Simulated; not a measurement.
# CeB6, PBE: a self-consistent calculation at fixed positions

Program: an electronic-structure code (development build), plane waves with its own PAW datasets. The cell is strained, with displaced atoms. It was generated, and needn't be a real material.

## Input

Lengths are in Å, energies in eV and positions fractional. Keys for the starting density, mixing and convergence are left out.

```yaml
crystal:
  lattice:
    - [4.198638, -0.028365, -0.104278]
    - [-0.028365, 4.341762, 0.034237]
    - [-0.104278, 0.034237, 4.177531]
  atoms:
    - { symbol: Ce, position: [0.422507, 0.471781, 0.512146] }
    - { symbol: B, position: [0.984927, 0.98433, 0.316663] }
    - { symbol: B, position: [0.979581, 0.99567, 0.687238] }
    - { symbol: B, position: [0.291636, 0.025607, 0.032319] }
    - { symbol: B, position: [0.685738, 0.014103, 0.047374] }
    - { symbol: B, position: [0.030203, 0.322703, 0.967927] }
    - { symbol: B, position: [0.983647, 0.695709, 0.049998] }
kpoints:
  mp_grid: { grid: [4, 4, 4], shift: [0.5, 0.5, 0.5] }
magnetization:
  spin_polarized: true
scf:
  occupations: { method: cold, width: 0.0446 }
hamiltonian:
  pseudopotentials: { kind: paw }
  xc: pbe
basis:
  ecutwfc: 420
```

## Result

- Free energy: -7512.9401 eV per cell, -1073.2772 eV per atom (its zero depends on the PAW datasets)
- Energy extrapolated to zero smearing: -7512.9399 eV per cell
- Valence electrons: 30
- k-points at the start of the run: 32
- Spin: collinear
- Total spin moment of the cell: about 0.9 μB

Electrons near each atom are the smooth valence density's integral over a sphere (radii in Å: Ce 1.40, B 1.15). The spheres may overlap, only waves up to 11 Å⁻¹ are summed, and the values aren't ionic charges. The spin moments are the program's own, from other spheres that don't overlap.

| Atom | Electrons | Spin moment, μB |
|---|---|---|
| Ce 1 | 9.30 | 0.77 |
| B 2 | 3.69 | 0.00 |
| B 3 | 3.26 | 0.00 |
| B 4 | 3.42 | 0.00 |
| B 5 | 3.31 | 0.00 |
| B 6 | 3.27 | 0.00 |
| B 7 | 3.29 | 0.00 |

Long-wave Fourier components of the smooth valence density, as the integral over the cell of the density times exp(-iG·r), in electrons:

| h k l | d, Å | Re | Im |
|---|---|---|---|
| 0 1 0 | 4.341 | -0.43 | -1.49 |
| 1 0 0 | 4.194 | 0.55 | -3.18 |
| 0 0 1 | 4.173 | -0.76 | -0.71 |
| 1 -1 0 | 3.036 | 5.73 | 1.39 |
| 1 0 -1 | 3.035 | 4.36 | 2.08 |
| 0 1 1 | 3.032 | 5.77 | -0.65 |
| 1 1 0 | 2.998 | 3.82 | 3.60 |
| 0 1 -1 | 2.985 | 4.16 | 1.46 |
| 1 0 1 | 2.888 | 4.56 | 1.42 |
| 1 -1 -1 | 2.511 | -4.41 | -1.54 |
| 1 1 -1 | 2.464 | -5.47 | -2.29 |
| 1 1 1 | 2.407 | -4.24 | -1.52 |
| 1 -1 1 | 2.402 | -5.06 | -0.68 |
| 0 2 0 | 2.171 | 3.85 | 0.69 |

This state isn't known to be the ground state. An open f shell has many self-consistent states, and a run often ends in a higher one.
